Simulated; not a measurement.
# Mg2F4, a composed functional: a self-consistent calculation at fixed positions

Program: an electronic-structure code (development build), plane waves with its own PAW datasets. The cell is strained, with displaced atoms. It was generated, and needn't be a real material.

## Input

Lengths are in Å, energies in eV and positions fractional. Keys for the starting density, mixing and convergence are left out.

```yaml
crystal:
  lattice:
    - [4.596746, -0.026652, -0.078712]
    - [-0.026652, 4.609449, 0.045177]
    - [-0.051964, 0.029825, 3.020832]
  atoms:
    - { symbol: Mg, position: [0.997492, 0.995028, 0.980001] }
    - { symbol: Mg, position: [0.469235, 0.500937, 0.447715] }
    - { symbol: F, position: [0.317484, 0.322179, 0.047864] }
    - { symbol: F, position: [0.205473, 0.790743, 0.474583] }
    - { symbol: F, position: [0.688498, 0.70658, 0.930331] }
    - { symbol: F, position: [0.798713, 0.197241, 0.417397] }
kpoints:
  mp_grid: { grid: [2, 2, 4], shift: [0, 0, 0] }
magnetization:
  spin_polarized: false
scf:
  occupations: { method: fermi_dirac }
hamiltonian:
  pseudopotentials: { kind: paw }
  xc:
    exchange: pbe
    correlation: pbe
    exx: { coeff: 0.35, omega: 0.299 }
basis:
  ecutwfc: 420
```

## Result

The hybrid ran on the mesh above. Its free energy and density were then corrected to a 4×4×6 mesh, by adding the change that a PBE run showed between the two meshes.

- Free energy: -7090.1173 eV per cell, -1181.6862 eV per atom (its zero depends on the PAW datasets)
- Valence electrons: 48
- k-points at the start of the run: 12
- Spin: not polarised

Electrons near each atom are the smooth valence density's integral over a sphere (radii in Å: Mg 1.40, F 0.96). The spheres may overlap, only waves up to 11 Å⁻¹ are summed, and the values aren't ionic charges.

| Atom | Electrons |
|---|---|
| Mg 1 | 9.80 |
| Mg 2 | 11.08 |
| F 3 | 6.91 |
| F 4 | 6.85 |
| F 5 | 6.83 |
| F 6 | 6.82 |

Long-wave Fourier components of the smooth valence density, as its integral over the cell times exp(-iG·r), in electrons:

| h k l | d, Å | Re | Im |
|---|---|---|---|
| 0 1 0 | 4.609 | -0.86 | 0.87 |
| 1 0 0 | 4.595 | -1.23 | -1.35 |
| 1 -1 0 | 3.272 | 16.4 | 2.70 |
| 1 1 0 | 3.236 | 17.7 | 2.92 |
| 0 0 1 | 3.019 | 0.36 | -4.41 |
| 1 0 -1 | 2.564 | 8.47 | 0.01 |
| 0 1 1 | 2.548 | 1.69 | 1.55 |
| 0 1 -1 | 2.503 | 11.7 | -2.47 |
| 1 0 1 | 2.485 | 4.08 | 3.47 |
| 0 2 0 | 2.304 | -1.95 | 1.01 |
| 2 0 0 | 2.297 | -1.99 | 3.07 |
| 1 -1 -1 | 2.262 | 14.8 | -2.54 |
| 1 1 -1 | 2.219 | -16.6 | 4.63 |
| 1 1 1 | 2.196 | -11.2 | -4.91 |

This state isn't known to be the ground state.
